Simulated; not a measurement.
# Rb4Al4F16, a composed functional: a self-consistent calculation at fixed positions

Program: an electronic-structure code (development build), plane waves with its own PAW datasets. The cell is a slab in vacuum. It was generated, and needn't be a real material.

## Input

Lengths are in Å, energies in eV and positions fractional. Keys for the starting density, mixing and convergence are left out.

```yaml
crystal:
  lattice:
    - [8.354801, 0.0, 0.0]
    - [3.256487, -6.611853, 0.0]
    - [0.0, 0.0, 14.238132]
  atoms:
    - { symbol: Rb, position: [0.718556, 0.811356, 0.185581] }
    - { symbol: Rb, position: [0.98539, 0.179841, 0.39477] }
    - { symbol: Rb, position: [0.729368, 0.292331, 0.169855] }
    - { symbol: Rb, position: [0.987232, 0.667049, 0.394052] }
    - { symbol: Al, position: [0.223129, 0.302041, 0.178713] }
    - { symbol: Al, position: [0.491121, 0.678292, 0.392672] }
    - { symbol: Al, position: [0.24688, 0.77649, 0.172077] }
    - { symbol: Al, position: [0.493574, 0.16283, 0.396881] }
    - { symbol: F, position: [0.22669, 0.559644, 0.17935] }
    - { symbol: F, position: [0.508464, 0.912794, 0.410597] }
    - { symbol: F, position: [0.078657, 0.393542, 0.069621] }
    - { symbol: F, position: [0.35511, 0.758977, 0.280893] }
    - { symbol: F, position: [0.205445, 0.050408, 0.171085] }
    - { symbol: F, position: [0.475259, 0.421416, 0.375528] }
    - { symbol: F, position: [0.085385, 0.838589, 0.071046] }
    - { symbol: F, position: [0.358479, 0.203691, 0.29341] }
    - { symbol: F, position: [0.427128, 0.19617, 0.118639] }
    - { symbol: F, position: [0.714416, 0.55556, 0.334506] }
    - { symbol: F, position: [0.744782, 0.519788, 0.025085] }
    - { symbol: F, position: [0.027137, 0.909183, 0.239531] }
    - { symbol: F, position: [0.75016, 0.056694, 0.024529] }
    - { symbol: F, position: [0.023342, 0.420403, 0.249808] }
    - { symbol: F, position: [0.428005, 0.706459, 0.116706] }
    - { symbol: F, position: [0.708695, 0.063671, 0.339546] }
kpoints:
  mp_grid: { grid: [3, 3, 1], shift: [0.0, 0.5, 0.0] }
magnetization:
  spin_polarized: false
scf:
  occupations: { method: fermi_dirac }
  lower_state_search: "off"
hamiltonian:
  pseudopotentials: { kind: paw }
  xc: { exchange: b88, correlation: pbe }
basis:
  ecutwfc: 420
```

## Result

- Free energy: -28253.8339 eV per cell, -1177.2431 eV per atom (its zero depends on the PAW datasets)
- Energy extrapolated to zero smearing: -28253.5516 eV per cell
- Valence electrons: 160
- k-points at the start of the run: 5
- Spin: not polarised

Electrons near each atom are the smooth valence density's integral over a sphere (radii in Å: Rb 1.40, Al 1.40, F 0.96). The spheres may overlap, only waves up to 11 Å⁻¹ are summed, and the values aren't ionic charges.

| Atom | Electrons |
|---|---|
| Rb 1 | 7.46 |
| Rb 2 | 7.45 |
| Rb 3 | 7.47 |
| Rb 4 | 7.46 |
| Al 5 | 3.84 |
| Al 6 | 2.90 |
| Al 7 | 5.65 |
| Al 8 | 3.47 |
| F 9 | 6.84 |
| F 10 | 6.80 |
| F 11 | 6.61 |
| F 12 | 6.80 |
| F 13 | 6.78 |
| F 14 | 6.75 |
| F 15 | 6.61 |
| F 16 | 6.79 |
| F 17 | 6.74 |
| F 18 | 6.73 |
| F 19 | 6.44 |
| F 20 | 6.73 |
| F 21 | 6.45 |
| F 22 | 6.76 |
| F 23 | 6.82 |
| F 24 | 6.74 |

Long-wave Fourier components of the smooth valence density, as its integral over the cell times exp(-iG·r), in electrons:

| h k l | d, Å | Re | Im |
|---|---|---|---|
| 0 0 1 | 14.238 | 15.3 | -112 |
| 1 0 0 | 7.495 | -0.64 | -0.64 |
| 0 0 2 | 7.119 | -21.1 | -5.56 |
| 1 0 1 | 6.632 | 0.17 | -1.72 |
| 1 0 -1 | 6.632 | 16.0 | -4.77 |
| 1 1 0 | 6.616 | -0.07 | 0.37 |
| 0 1 0 | 6.612 | 0.41 | 0.84 |
| 1 1 1 | 6.000 | 4.92 | 0.98 |
| 1 1 -1 | 6.000 | 4.46 | 0.90 |
| 0 1 1 | 5.997 | -0.83 | -0.68 |
| 0 1 -1 | 5.997 | -2.96 | 0.35 |
| 1 0 2 | 5.162 | -15.8 | 7.28 |
| 1 0 -2 | 5.162 | 17.0 | 22.0 |
| 1 1 2 | 4.846 | -0.23 | -3.48 |

This state isn't known to be the ground state.
